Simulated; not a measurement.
# NAl, PBE with spin-orbit coupling: a self-consistent calculation at fixed positions

Program: an electronic-structure code (development build), plane waves with its own PAW datasets. The cell matches entry 1523095 of the Crystallography Open Database, at 1.039 times its volume per atom.

## Input

Lengths are in Å, energies in eV and positions fractional. Keys for the starting density, mixing and convergence are left out.

```yaml
crystal:
  lattice:
    - [0.0, 2.00363967, 2.00363967]
    - [2.00363967, 0.0, 2.00363967]
    - [2.00363967, 2.00363967, 0.0]
  atoms:
    - { symbol: "N", position: [0.5, 0.5, 0.5] }
    - { symbol: Al, position: [0.0, 0.0, 0.0] }
kpoints:
  mp_grid: { grid: [8, 8, 8], shift: [0.0, 0.0, 0.0] }
magnetization:
  noncollinear: true
  spin_orbit: true
scf:
  occupations: { method: fermi_dirac, width: 0.1206 }
hamiltonian:
  pseudopotentials: { kind: paw_fr }
  xc: pbe
basis:
  ecutwfc: 420
```

## Result

- Free energy: -923.8884 eV per cell, -461.9442 eV per atom (its zero depends on the PAW datasets)
- Energy extrapolated to zero smearing: -923.8884 eV per cell
- Valence electrons: 8
- k-points at the start of the run: 29
- Spin: spinor wavefunctions, with every site's spin moment under 0.01 μB

Electrons near each atom are the smooth valence density's integral over a sphere (radii in Å: N 1.02, Al 1.40). The spheres may overlap, only waves up to 11 Å⁻¹ are summed, and the values aren't ionic charges.

| Atom | Electrons |
|---|---|
| N 1 | 5.25 |
| Al 2 | 3.54 |

Long-wave Fourier components of the smooth valence density, as its integral over the cell times exp(-iG·r), in electrons:

| h k l | d, Å | Re | Im |
|---|---|---|---|
| 0 0 1 | 2.314 | -2.67 | 0.00 |
| 0 1 0 | 2.314 | -2.67 | 0.00 |
| 1 0 0 | 2.314 | -2.67 | 0.00 |
| 1 1 1 | 2.314 | -2.67 | 0.00 |
| 0 1 1 | 2.004 | 2.07 | 0.00 |
| 1 0 1 | 2.004 | 2.07 | 0.00 |
| 1 1 0 | 2.004 | 2.07 | 0.00 |
| 0 1 -1 | 1.417 | 0.73 | 0.00 |
| 1 0 -1 | 1.417 | 0.73 | 0.00 |
| 1 1 2 | 1.417 | 0.73 | 0.00 |
| 1 2 1 | 1.417 | 0.73 | 0.00 |
| 1 -1 0 | 1.417 | 0.73 | 0.00 |
| 2 1 1 | 1.417 | 0.73 | 0.00 |
| 0 1 2 | 1.208 | -0.48 | 0.00 |

This state isn't known to be the ground state.
